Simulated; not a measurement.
# Pd2IB2, LDA with spin-orbit coupling: a self-consistent calculation at fixed positions

Program: an electronic-structure code (development build), plane waves with its own PAW datasets. The cell is a known structure type with other elements put in, at an estimated volume. It was generated, and needn't be a real material.

## Input

Lengths are in Å, energies in eV and positions fractional. Keys for the starting density, mixing and convergence are left out.

```yaml
crystal:
  lattice:
    - [0.0, 4.080444, 0.0]
    - [4.080444, 0.0, 0.0]
    - [2.040222, 2.040222, -4.898917]
  atoms:
    - { symbol: Pd, position: [0.75, 0.25, 0.5] }
    - { symbol: Pd, position: [0.25, 0.75, 0.5] }
    - { symbol: I, position: [0.0, 0.0, 0.0] }
    - { symbol: B, position: [0.375, 0.375, 0.25] }
    - { symbol: B, position: [0.625, 0.625, 0.75] }
kpoints:
  mp_grid: { grid: [5, 5, 4], shift: [0.0, 0.0, 0.0] }
magnetization:
  noncollinear: true
  spin_orbit: true
scf:
  occupations: { method: fermi_dirac }
hamiltonian:
  pseudopotentials: { kind: paw_fr }
  xc: lda
basis:
  ecutwfc: 420
```

## Result

- Free energy: -21347.6344 eV per cell, -4269.5269 eV per atom (its zero depends on the PAW datasets)
- Energy extrapolated to zero smearing: -21347.6015 eV per cell
- Valence electrons: 59
- k-points at the start of the run: 33
- Spin: spinor wavefunctions, with every site's spin moment under 0.01 μB

Electrons near each atom are the smooth valence density's integral over a sphere (radii in Å: Pd 1.40, I 1.40, B 1.15). The spheres may overlap, only waves up to 11 Å⁻¹ are summed, and the values aren't ionic charges.

| Atom | Electrons |
|---|---|
| Pd 1 | 17.29 |
| Pd 2 | 17.29 |
| I 3 | 14.97 |
| B 4 | 2.30 |
| B 5 | 2.30 |

Long-wave Fourier components of the smooth valence density, as its integral over the cell times exp(-iG·r), in electrons:

| h k l | d, Å | Re | Im |
|---|---|---|---|
| 0 0 1 | 4.899 | -16.5 | 0.00 |
| 0 1 0 | 3.767 | 9.43 | 0.00 |
| 0 1 1 | 3.767 | 9.43 | 0.00 |
| 1 0 0 | 3.767 | 9.43 | 0.00 |
| 1 0 1 | 3.767 | 9.43 | 0.00 |
| 1 1 1 | 2.885 | -10.4 | 0.00 |
| 1 -1 0 | 2.885 | -10.4 | 0.00 |
| 0 1 2 | 2.550 | 9.86 | 0.00 |
| 0 1 -1 | 2.550 | 9.86 | 0.00 |
| 1 0 2 | 2.550 | 9.86 | 0.00 |
| 1 0 -1 | 2.550 | 9.86 | 0.00 |
| 1 1 0 | 2.486 | 27.9 | 0.00 |
| 1 1 2 | 2.486 | 27.9 | 0.00 |
| 1 -1 1 | 2.486 | 27.9 | 0.00 |

This state isn't known to be the ground state.
